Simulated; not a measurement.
# Th2, a composed functional: a self-consistent calculation at fixed positions

Program: an electronic-structure code (development build), plane waves with its own PAW datasets. The cell is a known structure type with other elements put in, at an estimated volume. It was generated, and needn't be a real material.

## Input

Lengths are in Å, energies in eV and positions fractional. Keys for the starting density, mixing and convergence are left out.

```yaml
crystal:
  lattice:
    - [3.799069, 0.0, 0.0]
    - [-1.899534, 3.29009, 0.0]
    - [0.0, 0.0, 6.080124]
  atoms:
    - { symbol: Th, position: [0.3333, 0.6667, 0.25] }
    - { symbol: Th, position: [0.6666, 0.3333, 0.75] }
kpoints:
  mp_grid: { grid: [6, 6, 3], shift: [0.0, 0.0, 0.0] }
magnetization:
  spin_polarized: false
scf:
  occupations: { method: tetrahedron }
  lower_state_search: "off"
hamiltonian:
  pseudopotentials: { kind: paw }
  xc: { exchange: { b88: 0.38, slater: 0.62 }, correlation: lyp }
basis:
  ecutwfc: 420
```

## Result

- Free energy: -25887.6659 eV per cell, -12943.8329 eV per atom (its zero depends on the PAW datasets)
- Valence electrons: 24
- k-points at the start of the run: 26
- Spin: not polarised

Electrons near each atom are the smooth valence density's integral over a sphere (radii in Å: Th 1.40). The spheres may overlap, only waves up to 11 Å⁻¹ are summed, and the values aren't ionic charges.

| Atom | Electrons |
|---|---|
| Th 1 | 8.51 |
| Th 2 | 8.51 |

Long-wave Fourier components of the smooth valence density, as its integral over the cell times exp(-iG·r), in electrons:

| h k l | d, Å | Re | Im |
|---|---|---|---|
| 1 0 0 | 3.290 | -4.49 | 0.00 |
| 1 -1 0 | 3.290 | -4.49 | 0.00 |
| 0 1 0 | 3.290 | -4.49 | 0.00 |
| 0 0 2 | 3.040 | -7.64 | 0.00 |
| 1 -1 1 | 2.894 | 5.95 | 0.00 |
| 1 -1 -1 | 2.894 | -5.95 | 0.00 |
| 1 0 1 | 2.894 | -5.95 | 0.00 |
| 1 0 -1 | 2.894 | 5.95 | 0.00 |
| 0 1 1 | 2.894 | 5.95 | 0.00 |
| 0 1 -1 | 2.894 | -5.95 | 0.00 |
| 1 -1 2 | 2.233 | 1.76 | 0.00 |
| 1 -1 -2 | 2.233 | 1.76 | 0.00 |
| 1 0 2 | 2.233 | 1.76 | 0.00 |
| 1 0 -2 | 2.233 | 1.76 | 0.00 |

This state isn't known to be the ground state.
